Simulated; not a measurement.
# Tl2Au2As2Se6, r2SCAN: a self-consistent calculation at fixed positions

Program: an electronic-structure code (development build), plane waves with its own PAW datasets. The cell is a known structure type with other elements put in, at an estimated volume, with no exact symmetry. It was generated, and needn't be a real material.

## Input

Lengths are in Å, energies in eV and positions fractional. Keys for the starting density, mixing and convergence are left out.

```yaml
crystal:
  lattice:
    - [6.01824232, 3.59829419, -0.07772528]
    - [6.14434228, -3.81363639, -0.15881491]
    - [-1.72231847, -3.75328297, -7.23517954]
  atoms:
    - { symbol: Tl, position: [0.059681, 0.295868, 0.793283] }
    - { symbol: Tl, position: [0.958931, 0.727259, 0.244608] }
    - { symbol: Au, position: [0.275956, 0.725429, 0.007721] }
    - { symbol: Au, position: [0.74614, 0.239119, 0.989249] }
    - { symbol: As, position: [0.360078, 0.046911, 0.356306] }
    - { symbol: As, position: [0.641287, 0.979218, 0.651997] }
    - { symbol: Se, position: [0.421845, 0.217006, 0.189996] }
    - { symbol: Se, position: [0.573294, 0.786246, 0.796579] }
    - { symbol: Se, position: [0.983635, 0.812149, 0.672451] }
    - { symbol: Se, position: [0.50829, 0.66542, 0.29657] }
    - { symbol: Se, position: [0.003343, 0.178885, 0.296974] }
    - { symbol: Se, position: [0.462045, 0.327932, 0.654551] }
kpoints:
  mp_grid: { grid: [4, 3, 3], shift: [0.0, 0.0, 0.5] }
magnetization:
  spin_polarized: false
scf:
  occupations: { method: gaussian, width: 0.1314 }
  lower_state_search: "off"
hamiltonian:
  pseudopotentials: { kind: paw }
  xc: r2scan
basis:
  ecutwfc: 500
```

## Result

- Free energy: -91840.6304 eV per cell, -7653.3859 eV per atom (its zero depends on the PAW datasets)
- Energy extrapolated to zero smearing: -91840.6304 eV per cell
- Valence electrons: 190
- k-points at the start of the run: 19
- Spin: not polarised

Electrons near each atom are the smooth valence density's integral over a sphere (radii in Å: Tl 1.40, Au 1.40, As 1.40, Se 1.40). The spheres may overlap, only waves up to 11 Å⁻¹ are summed, and the values aren't ionic charges.

| Atom | Electrons |
|---|---|
| Tl 1 | 11.13 |
| Tl 2 | 11.12 |
| Au 3 | 18.05 |
| Au 4 | 17.91 |
| As 5 | 14.96 |
| As 6 | 15.07 |
| Se 7 | 15.31 |
| Se 8 | 15.24 |
| Se 9 | 15.39 |
| Se 10 | 15.30 |
| Se 11 | 15.52 |
| Se 12 | 15.15 |

Long-wave Fourier components of the smooth valence density, as its integral over the cell times exp(-iG·r), in electrons:

| h k l | d, Å | Re | Im |
|---|---|---|---|
| 0 0 1 | 7.227 | 7.49 | -2.33 |
| 0 1 0 | 6.081 | 23.6 | -1.91 |
| 1 0 -1 | 5.974 | 25.0 | 0.28 |
| 1 1 0 | 5.927 | 3.51 | 6.22 |
| 0 1 1 | 5.639 | -24.0 | -0.87 |
| 1 0 0 | 5.423 | -24.4 | -2.64 |
| 1 1 -1 | 5.183 | 50.6 | -0.48 |
| 1 1 1 | 4.152 | 4.98 | -12.3 |
| 1 0 -2 | 4.071 | -5.48 | -6.62 |
| 0 1 -1 | 4.051 | -2.01 | -1.16 |
| 1 -1 -1 | 3.704 | -12.2 | 13.2 |
| 0 1 2 | 3.673 | -10.8 | -4.50 |
| 0 0 2 | 3.613 | -44.9 | -4.97 |
| 1 2 0 | 3.603 | -17.9 | 6.09 |

This state isn't known to be the ground state.
